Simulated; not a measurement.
# F6Na4K2B2, PBE: a self-consistent calculation at fixed positions

Program: an electronic-structure code (development build), plane waves with its own PAW datasets. The cell is a known structure type with other elements put in, then strained and with its atoms displaced. It was generated, and needn't be a real material.

## Input

Lengths are in Å, energies in eV and positions fractional. Keys for the starting density, mixing and convergence are left out.

```yaml
crystal:
  lattice:
    - [6.244586, 0.014342, -0.021783]
    - [0.013304, 5.83666, 0.010604]
    - [-0.020084, 0.010539, 5.793888]
  atoms:
    - { symbol: F, position: [0.242112, 0.73923, 0.034779] }
    - { symbol: F, position: [0.748358, 0.236563, 0.970457] }
    - { symbol: Na, position: [0.478749, 0.743158, 0.371163] }
    - { symbol: Na, position: [0.01334, 0.753695, 0.382504] }
    - { symbol: Na, position: [0.966411, 0.250328, 0.62518] }
    - { symbol: Na, position: [0.521142, 0.239684, 0.633687] }
    - { symbol: F, position: [0.247089, 0.958221, 0.659348] }
    - { symbol: F, position: [0.255826, 0.543279, 0.655041] }
    - { symbol: F, position: [0.744207, 0.034827, 0.358142] }
    - { symbol: F, position: [0.759667, 0.459247, 0.353395] }
    - { symbol: K, position: [0.749989, 0.764947, 0.908572] }
    - { symbol: K, position: [0.241602, 0.256896, 0.074895] }
    - { symbol: B, position: [0.247851, 0.744638, 0.786635] }
    - { symbol: B, position: [0.744302, 0.252072, 0.21356] }
kpoints:
  mp_grid: { grid: [3, 3, 3], shift: [0.0, 0.5, 0.5] }
magnetization:
  spin_polarized: false
scf:
  occupations: { method: fermi_dirac }
  lower_state_search: "off"
hamiltonian:
  pseudopotentials: { kind: paw }
  xc: pbe
basis:
  ecutwfc: 420
```

## Result

- Free energy: -14181.6415 eV per cell, -1012.9744 eV per atom (its zero depends on the PAW datasets)
- Energy extrapolated to zero smearing: -14181.5132 eV per cell
- Valence electrons: 102
- k-points at the start of the run: 14
- Spin: not polarised

Electrons near each atom are the smooth valence density's integral over a sphere (radii in Å: F 0.96, Na 1.40, K 1.40, B 1.15). The spheres may overlap, only waves up to 11 Å⁻¹ are summed, and the values aren't ionic charges.

| Atom | Electrons |
|---|---|
| F 1 | 6.80 |
| F 2 | 6.81 |
| Na 3 | 8.37 |
| Na 4 | 8.39 |
| Na 5 | 8.39 |
| Na 6 | 8.37 |
| F 7 | 6.80 |
| F 8 | 6.83 |
| F 9 | 6.78 |
| F 10 | 6.80 |
| K 11 | 7.92 |
| K 12 | 7.91 |
| B 13 | 4.77 |
| B 14 | 4.40 |

Long-wave Fourier components of the smooth valence density, as its integral over the cell times exp(-iG·r), in electrons:

| h k l | d, Å | Re | Im |
|---|---|---|---|
| 1 0 0 | 6.244 | 0.55 | 1.04 |
| 0 1 0 | 5.837 | 0.79 | 0.34 |
| 0 0 1 | 5.794 | -11.2 | 1.46 |
| 1 1 0 | 4.274 | 13.1 | 2.20 |
| 1 0 -1 | 4.262 | -11.7 | -1.44 |
| 1 -1 0 | 4.254 | -13.6 | 1.75 |
| 1 0 1 | 4.232 | 11.4 | -2.02 |
| 0 1 1 | 4.119 | 8.41 | 0.42 |
| 0 1 -1 | 4.104 | -8.31 | -1.98 |
| 1 1 -1 | 3.443 | -2.83 | 0.81 |
| 1 -1 -1 | 3.441 | 3.49 | 1.63 |
| 1 1 1 | 3.436 | -4.56 | 1.51 |
| 1 -1 1 | 3.417 | 4.35 | 0.83 |
| 2 0 0 | 3.122 | -19.5 | 0.77 |

This state isn't known to be the ground state.
